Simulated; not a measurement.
# Lu2Cl4Si2Li, a composed functional: a self-consistent calculation at fixed positions

Program: an electronic-structure code (development build), plane waves with its own PAW datasets. The cell is a known structure type with other elements put in, at an estimated volume. It was generated, and needn't be a real material.

## Input

Lengths are in Å, energies in eV and positions fractional. Keys for the starting density, mixing and convergence are left out.

```yaml
crystal:
  lattice:
    - [4.266448, 0.0, 0.0]
    - [2.133224, -10.839199, 0.0]
    - [0.0, 0.0, -4.497151]
  atoms:
    - { symbol: Lu, position: [0.16537, 0.66926, 0.0] }
    - { symbol: Lu, position: [0.83463, 0.33074, 0.0] }
    - { symbol: Cl, position: [0.05651, 0.88698, 0.5] }
    - { symbol: Cl, position: [0.94349, 0.11302, 0.5] }
    - { symbol: Cl, position: [0.4433, 0.1134, 0.0] }
    - { symbol: Cl, position: [0.5567, 0.8866, 0.0] }
    - { symbol: Si, position: [0.28647, 0.42706, 0.5] }
    - { symbol: Si, position: [0.71353, 0.57294, 0.5] }
    - { symbol: Li, position: [0.0, 0.0, 0.0] }
kpoints:
  mp_grid: { grid: [3, 1, 3], shift: [0, 0, 0] }
magnetization:
  spin_polarized: false
scf:
  occupations: { method: fermi_dirac }
hamiltonian:
  pseudopotentials: { kind: paw }
  xc:
    exchange: hjs_pbesol
    correlation: pbesol
    exx: { coeff: 0.173, omega: 0.207 }
basis:
  ecutwfc: 420
```

## Result

The hybrid ran on the mesh above. Its free energy and density were then corrected to a 4×2×4 mesh, by adding the change that a PBEsol run showed between the two meshes.

- Free energy: -34984.7980 eV per cell, -3887.1998 eV per atom (its zero depends on the PAW datasets)
- Valence electrons: 89
- k-points at the start of the run: 4
- Spin: not polarised

Electrons near each atom are the smooth valence density's integral over a sphere (radii in Å: Lu 1.40, Cl 1.28, Si 1.40, Li 1.40). The spheres may overlap, only waves up to 11 Å⁻¹ are summed, and the values aren't ionic charges.

| Atom | Electrons |
|---|---|
| Lu 1 | 22.48 |
| Lu 2 | 22.48 |
| Cl 3 | 6.19 |
| Cl 4 | 6.19 |
| Cl 5 | 6.21 |
| Cl 6 | 6.21 |
| Si 7 | 3.00 |
| Si 8 | 3.00 |
| Li 9 | 2.92 |

Long-wave Fourier components of the smooth valence density, as its integral over the cell times exp(-iG·r), in electrons:

| h k l | d, Å | Re | Im |
|---|---|---|---|
| 0 1 0 | 10.839 | -6.67 | 0.00 |
| 0 2 0 | 5.420 | -13.7 | 0.00 |
| 0 0 1 | 4.497 | 38.3 | 0.00 |
| 1 0 0 | 4.186 | 21.1 | 0.00 |
| 1 1 0 | 4.186 | 21.1 | 0.00 |
| 0 1 1 | 4.154 | -13.7 | 0.00 |
| 0 1 -1 | 4.154 | -13.7 | 0.00 |
| 1 2 0 | 3.674 | -33.5 | 0.00 |
| 1 -1 0 | 3.674 | -33.5 | 0.00 |
| 0 3 0 | 3.613 | 29.1 | 0.00 |
| 0 2 1 | 3.461 | -19.1 | 0.00 |
| 0 2 -1 | 3.461 | -19.1 | 0.00 |
| 1 0 1 | 3.064 | 6.37 | 0.00 |
| 1 0 -1 | 3.064 | 6.37 | 0.00 |

This state isn't known to be the ground state.
